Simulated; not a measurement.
# Ca4Li2, r2SCAN: a self-consistent calculation at fixed positions

Program: an electronic-structure code (development build), plane waves with its own PAW datasets. The cell is a known structure type with other elements put in, at an estimated volume, with no exact symmetry. It was generated, and needn't be a real material.

## Input

Lengths are in Å, energies in eV and positions fractional. Keys for the starting density, mixing and convergence are left out.

```yaml
crystal:
  lattice:
    - [-0.04931486, 4.52021789, 0.01442972]
    - [4.48187717, -0.04931486, 0.03951333]
    - [2.14988415, 2.2112042, -7.60829104]
  atoms:
    - { symbol: Ca, position: [0.506901, 0.995869, 0.987824] }
    - { symbol: Ca, position: [0.002145, 0.523262, 0.019298] }
    - { symbol: Ca, position: [0.342249, 0.288704, 0.367126] }
    - { symbol: Ca, position: [0.624073, 0.552575, 0.689114] }
    - { symbol: Li, position: [0.161719, 0.163436, 0.733619] }
    - { symbol: Li, position: [0.864191, 0.809882, 0.265992] }
kpoints:
  mp_grid: { grid: [4, 4, 3], shift: [0.0, 0.0, 0.0] }
magnetization:
  spin_polarized: false
scf:
  occupations: { method: fermi_dirac }
  lower_state_search: "off"
hamiltonian:
  pseudopotentials: { kind: paw }
  xc: r2scan
basis:
  ecutwfc: 500
```

## Result

- Free energy: -7693.6799 eV per cell, -1282.2800 eV per atom (its zero depends on the PAW datasets)
- Energy extrapolated to zero smearing: -7693.5967 eV per cell
- Valence electrons: 46
- k-points at the start of the run: 26
- Spin: not polarised

Electrons near each atom are the smooth valence density's integral over a sphere (radii in Å: Ca 1.40, Li 1.40). The spheres may overlap, only waves up to 11 Å⁻¹ are summed, and the values aren't ionic charges.

| Atom | Electrons |
|---|---|
| Ca 1 | 8.61 |
| Ca 2 | 8.59 |
| Ca 3 | 8.39 |
| Ca 4 | 8.48 |
| Li 5 | 2.82 |
| Li 6 | 2.72 |

Long-wave Fourier components of the smooth valence density, as its integral over the cell times exp(-iG·r), in electrons:

| h k l | d, Å | Re | Im |
|---|---|---|---|
| 0 0 1 | 7.634 | 7.93 | 1.28 |
| 1 0 0 | 4.341 | -6.34 | -0.97 |
| 1 0 1 | 4.326 | -1.33 | -1.15 |
| 0 1 0 | 4.320 | -6.40 | -3.23 |
| 0 1 1 | 4.279 | 0.37 | 1.71 |
| 0 0 2 | 3.817 | 3.47 | 1.39 |
| 0 1 -1 | 3.393 | 5.65 | 6.93 |
| 1 0 -1 | 3.391 | 8.21 | 4.94 |
| 1 0 2 | 3.368 | 8.40 | -4.78 |
| 0 1 2 | 3.334 | 9.41 | 4.73 |
| 1 -1 0 | 3.217 | 2.78 | -5.36 |
| 1 1 1 | 3.147 | 1.76 | 5.50 |
| 1 -1 1 | 2.973 | -16.2 | 2.89 |
| 1 -1 -1 | 2.957 | -16.4 | 0.78 |

This state isn't known to be the ground state.
